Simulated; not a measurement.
# NS2Cl6SbBr, a composed functional: a self-consistent calculation at fixed positions

Program: an electronic-structure code (development build), plane waves with its own PAW datasets. The cell is a crystal's, with a point defect. It was generated, and needn't be a real material.

## Input

Lengths are in Å, energies in eV and positions fractional. Keys for the starting density, mixing and convergence are left out.

```yaml
crystal:
  lattice:
    - [-0.029507, 0.036497, 7.286234]
    - [4.758555, -4.075408, 3.603125]
    - [4.7525, 4.033946, -3.641936]
  atoms:
    - { symbol: "N", position: [0.976712, 0.52879, 0.509159] }
    - { symbol: S, position: [0.181565, 0.32371, 0.681453] }
    - { symbol: S, position: [0.815989, 0.695254, 0.298639] }
    - { symbol: Cl, position: [0.28159, 0.7079, 0.286224] }
    - { symbol: Cl, position: [0.672596, 0.303393, 0.687976] }
    - { symbol: Sb, position: [0.994235, 0.008629, 0.039633] }
    - { symbol: Cl, position: [0.280812, 0.168378, 0.207693] }
    - { symbol: Cl, position: [0.221649, 0.78588, 0.799657] }
    - { symbol: Cl, position: [0.758772, 0.193782, 0.165214] }
    - { symbol: Cl, position: [0.744321, 0.824686, 0.799653] }
    - { symbol: Br, position: [0.369654, 0.917094, 0.574736] }
kpoints:
  mp_grid: { grid: [4, 3, 3], shift: [0.0, 0.5, 0.0] }
magnetization:
  spin_polarized: false
scf:
  occupations: { method: fermi_dirac }
  lower_state_search: "off"
hamiltonian:
  pseudopotentials: { kind: paw }
  xc: { exchange: rpbe, correlation: lyp }
basis:
  ecutwfc: 420
```

## Result

- Free energy: -17982.7532 eV per cell, -1634.7957 eV per atom (its zero depends on the PAW datasets)
- Energy extrapolated to zero smearing: -17982.6851 eV per cell
- Valence electrons: 81
- k-points at the start of the run: 19
- Spin: not polarised

Electrons near each atom are the smooth valence density's integral over a sphere (radii in Å: N 1.02, S 1.32, Cl 1.28, Sb 1.40, Br 1.40). The spheres may overlap, only waves up to 11 Å⁻¹ are summed, and the values aren't ionic charges.

| Atom | Electrons |
|---|---|
| N 1 | 5.24 |
| S 2 | 5.71 |
| S 3 | 5.69 |
| Cl 4 | 6.36 |
| Cl 5 | 6.16 |
| Sb 6 | 13.30 |
| Cl 7 | 6.17 |
| Cl 8 | 6.16 |
| Cl 9 | 6.38 |
| Cl 10 | 6.30 |
| Br 11 | 6.21 |

Long-wave Fourier components of the smooth valence density, as its integral over the cell times exp(-iG·r), in electrons:

| h k l | d, Å | Re | Im |
|---|---|---|---|
| 0 1 0 | 6.213 | 14.7 | 3.44 |
| 0 0 1 | 6.160 | 4.06 | -0.25 |
| 1 0 -1 | 5.806 | 12.1 | 8.70 |
| 1 1 0 | 5.761 | 9.75 | -1.56 |
| 1 0 0 | 5.458 | 12.9 | -3.14 |
| 1 1 -1 | 5.404 | 18.8 | 6.87 |
| 0 1 1 | 4.755 | 13.6 | -5.55 |
| 0 1 -1 | 4.073 | 17.7 | -0.20 |
| 2 1 -1 | 3.643 | 14.6 | 2.62 |
| 1 -1 -1 | 3.607 | 15.7 | 7.26 |
| 1 0 -2 | 3.570 | 10.8 | 3.31 |
| 1 2 0 | 3.569 | 12.0 | -4.26 |
| 1 1 1 | 3.564 | 14.5 | 1.11 |
| 1 -1 0 | 3.355 | -0.40 | -2.81 |

This state isn't known to be the ground state.
